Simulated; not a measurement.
# Tl4Ca2, r2SCANh: a self-consistent calculation at fixed positions

Program: an electronic-structure code (development build), plane waves with its own PAW datasets. The cell is a known structure type with other elements put in, then strained and with its atoms displaced. It was generated, and needn't be a real material.

## Input

Lengths are in Å, energies in eV and positions fractional. Keys for the starting density, mixing and convergence are left out.

```yaml
crystal:
  lattice:
    - [2.391969, 4.270912, 0.081924]
    - [-2.423145, 4.288912, 0.103462]
    - [-0.034879, 0.173332, 7.974505]
  atoms:
    - { symbol: Tl, position: [0.311324, 0.317636, 0.474364] }
    - { symbol: Tl, position: [0.615831, 0.711573, 0.943322] }
    - { symbol: Tl, position: [0.34606, 0.340058, 0.016408] }
    - { symbol: Tl, position: [0.74732, 0.603331, 0.523029] }
    - { symbol: Ca, position: [0.96307, 0.067243, 0.272343] }
    - { symbol: Ca, position: [0.034422, 0.945559, 0.760583] }
kpoints:
  mp_grid: { grid: [3, 3, 1], shift: [0, 0, 0] }
magnetization:
  spin_polarized: false
scf:
  occupations: { method: fermi_dirac }
hamiltonian:
  pseudopotentials: { kind: paw }
  xc: r2scanh
basis:
  ecutwfc: 500
```

## Result

The hybrid ran on the mesh above. Its free energy and density were then corrected to a 4×4×3 mesh, by adding the change that an r2SCAN run showed between the two meshes.

- Free energy: -49473.5327 eV per cell, -8245.5888 eV per atom (its zero depends on the PAW datasets)
- Valence electrons: 72
- k-points at the start of the run: 5
- Spin: not polarised

Electrons near each atom are the smooth valence density's integral over a sphere (radii in Å: Tl 1.40, Ca 1.40). The spheres may overlap, only waves up to 11 Å⁻¹ are summed, and the values aren't ionic charges.

| Atom | Electrons |
|---|---|
| Tl 1 | 11.59 |
| Tl 2 | 11.48 |
| Tl 3 | 11.44 |
| Tl 4 | 11.59 |
| Ca 5 | 8.38 |
| Ca 6 | 8.42 |

Long-wave Fourier components of the smooth valence density, as its integral over the cell times exp(-iG·r), in electrons:

| h k l | d, Å | Re | Im |
|---|---|---|---|
| 0 0 1 | 7.969 | -1.18 | 2.77 |
| 1 1 0 | 4.277 | -6.07 | -0.86 |
| 0 1 0 | 4.209 | -5.42 | -2.19 |
| 1 0 0 | 4.183 | -2.18 | -0.67 |
| 0 0 2 | 3.984 | 19.1 | 7.10 |
| 1 1 1 | 3.838 | 6.74 | 1.03 |
| 0 1 1 | 3.767 | -7.31 | 3.35 |
| 1 0 1 | 3.725 | -10.1 | -3.75 |
| 1 1 -1 | 3.702 | -0.19 | 2.36 |
| 1 0 -1 | 3.683 | -5.51 | -1.49 |
| 0 1 -1 | 3.678 | 13.7 | 4.07 |
| 1 1 2 | 2.980 | -21.7 | 1.67 |
| 0 1 2 | 2.936 | -24.4 | 0.18 |
| 1 0 2 | 2.905 | -20.5 | -2.61 |

This state isn't known to be the ground state.
